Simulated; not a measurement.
# In2Eu4N2, PBE: a self-consistent calculation at fixed positions

Program: an electronic-structure code (development build), plane waves with its own PAW datasets. The cell is a known structure type with other elements put in, then strained and with its atoms displaced. It was generated, and needn't be a real material.

## Input

Lengths are in Å, energies in eV and positions fractional. Keys for the starting density, mixing and convergence are left out.

```yaml
crystal:
  lattice:
    - [3.717696, -0.010887, -0.028895]
    - [1.889987, -10.737854, 0.227175]
    - [0.040651, 0.11885, -5.332631]
  atoms:
    - { symbol: In, position: [0.041871, 0.930035, 0.730206] }
    - { symbol: In, position: [0.998645, 0.067123, 0.332731] }
    - { symbol: Eu, position: [0.156071, 0.570885, 0.772343] }
    - { symbol: Eu, position: [0.651863, 0.429269, 0.191393] }
    - { symbol: "N", position: [0.819063, 0.419787, 0.705223] }
    - { symbol: "N", position: [0.092215, 0.59669, 0.192] }
    - { symbol: Eu, position: [0.384355, 0.239693, 0.706991] }
    - { symbol: Eu, position: [0.630726, 0.748747, 0.240059] }
kpoints:
  mp_grid: { grid: [5, 2, 4], shift: [0.5, 0.0, 0.5] }
magnetization:
  spin_polarized: false
scf:
  occupations: { method: fermi_dirac }
  lower_state_search: "off"
hamiltonian:
  pseudopotentials: { kind: paw }
  xc: pbe
basis:
  ecutwfc: 420
```

## Result

- Free energy: -47008.1061 eV per cell, -5876.0133 eV per atom (its zero depends on the PAW datasets)
- Energy extrapolated to zero smearing: -47006.5170 eV per cell
- Valence electrons: 104
- k-points at the start of the run: 20
- Spin: not polarised

Electrons near each atom are the smooth valence density's integral over a sphere (radii in Å: In 1.40, Eu 1.40, N 1.02). The spheres may overlap, only waves up to 11 Å⁻¹ are summed, and the values aren't ionic charges.

| Atom | Electrons |
|---|---|
| In 1 | 11.41 |
| In 2 | 11.45 |
| Eu 3 | 14.94 |
| Eu 4 | 14.77 |
| N 5 | 4.66 |
| N 6 | 4.80 |
| Eu 7 | 14.72 |
| Eu 8 | 14.83 |

Long-wave Fourier components of the smooth valence density, as its integral over the cell times exp(-iG·r), in electrons:

| h k l | d, Å | Re | Im |
|---|---|---|---|
| 0 1 0 | 10.724 | -13.9 | 0.69 |
| 0 2 0 | 5.362 | 8.01 | -2.22 |
| 0 0 1 | 5.328 | -2.19 | 1.78 |
| 0 1 -1 | 4.859 | -23.6 | 5.24 |
| 0 1 1 | 4.689 | -0.99 | 7.05 |
| 0 2 -1 | 3.867 | 3.59 | 0.34 |
| 0 2 1 | 3.697 | 0.90 | 4.61 |
| 1 1 0 | 3.667 | 7.60 | 3.53 |
| 1 0 0 | 3.659 | 6.19 | -0.19 |
| 0 3 0 | 3.575 | -1.67 | -0.18 |
| 1 2 0 | 3.307 | 9.84 | -10.8 |
| 1 -1 0 | 3.290 | 13.7 | -10.3 |
| 1 0 1 | 3.049 | 22.2 | 12.1 |
| 0 3 -1 | 3.032 | 42.5 | 2.90 |

This state isn't known to be the ground state.
